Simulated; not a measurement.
# BrI2NLi6, LDA: a self-consistent calculation at fixed positions

Program: an electronic-structure code (development build), plane waves with its own PAW datasets. The cell is disordered. It was generated, and needn't be a real material.

## Input

Lengths are in Å, energies in eV and positions fractional. Keys for the starting density, mixing and convergence are left out.

```yaml
crystal:
  lattice:
    - [5.512627, 0.463515, -1.158637]
    - [-0.157121, 6.78536, 0.332879]
    - [0.220793, 1.071668, 5.627136]
  atoms:
    - { symbol: Br, position: [0.561332, 0.062502, 0.127702] }
    - { symbol: I, position: [0.060907, 0.73983, 0.099391] }
    - { symbol: I, position: [0.837393, 0.840914, 0.580808] }
    - { symbol: "N", position: [0.671891, 0.661193, 0.256969] }
    - { symbol: Li, position: [0.105444, 0.47725, 0.576056] }
    - { symbol: Li, position: [0.036161, 0.187219, 0.313722] }
    - { symbol: Li, position: [0.336677, 0.831213, 0.526527] }
    - { symbol: Li, position: [0.436397, 0.485582, 0.988409] }
    - { symbol: Li, position: [0.509428, 0.269986, 0.481955] }
    - { symbol: Li, position: [0.91441, 0.152487, 0.841557] }
kpoints:
  mp_grid: { grid: [3, 3, 4], shift: [0.0, 0.0, 0.0] }
magnetization:
  spin_polarized: false
scf:
  occupations: { method: tetrahedron }
  lower_state_search: "off"
hamiltonian:
  pseudopotentials: { kind: paw }
  xc: lda
basis:
  ecutwfc: 420
```

## Result

- Free energy: -18987.6731 eV per cell, -1898.7673 eV per atom (its zero depends on the PAW datasets)
- Valence electrons: 64
- k-points at the start of the run: 19
- Spin: not polarised

Electrons near each atom are the smooth valence density's integral over a sphere (radii in Å: Br 1.40, I 1.40, N 1.02, Li 1.40). The spheres may overlap, only waves up to 11 Å⁻¹ are summed, and the values aren't ionic charges.

| Atom | Electrons |
|---|---|
| Br 1 | 6.07 |
| I 2 | 15.10 |
| I 3 | 15.16 |
| N 4 | 4.35 |
| Li 5 | 2.60 |
| Li 6 | 2.48 |
| Li 7 | 2.54 |
| Li 8 | 2.49 |
| Li 9 | 2.45 |
| Li 10 | 2.55 |

Long-wave Fourier components of the smooth valence density, as its integral over the cell times exp(-iG·r), in electrons:

| h k l | d, Å | Re | Im |
|---|---|---|---|
| 0 1 0 | 6.582 | 8.29 | 24.0 |
| 1 0 0 | 5.568 | 14.0 | 9.21 |
| 0 0 1 | 5.497 | -1.51 | -8.64 |
| 0 1 1 | 4.841 | -0.42 | 2.31 |
| 1 1 0 | 4.447 | -3.17 | 23.1 |
| 1 0 -1 | 4.280 | 4.25 | -11.4 |
| 1 -1 0 | 4.079 | 6.90 | -7.43 |
| 1 -1 -1 | 3.809 | -5.16 | -13.6 |
| 0 1 -1 | 3.789 | -7.83 | -2.61 |
| 1 0 1 | 3.625 | -2.45 | -7.34 |
| 1 1 1 | 3.515 | 7.08 | 1.66 |
| 1 1 -1 | 3.402 | 9.36 | 2.21 |
| 0 2 0 | 3.291 | -15.6 | 2.68 |
| 0 2 1 | 3.187 | -10.4 | -8.04 |

This state isn't known to be the ground state.
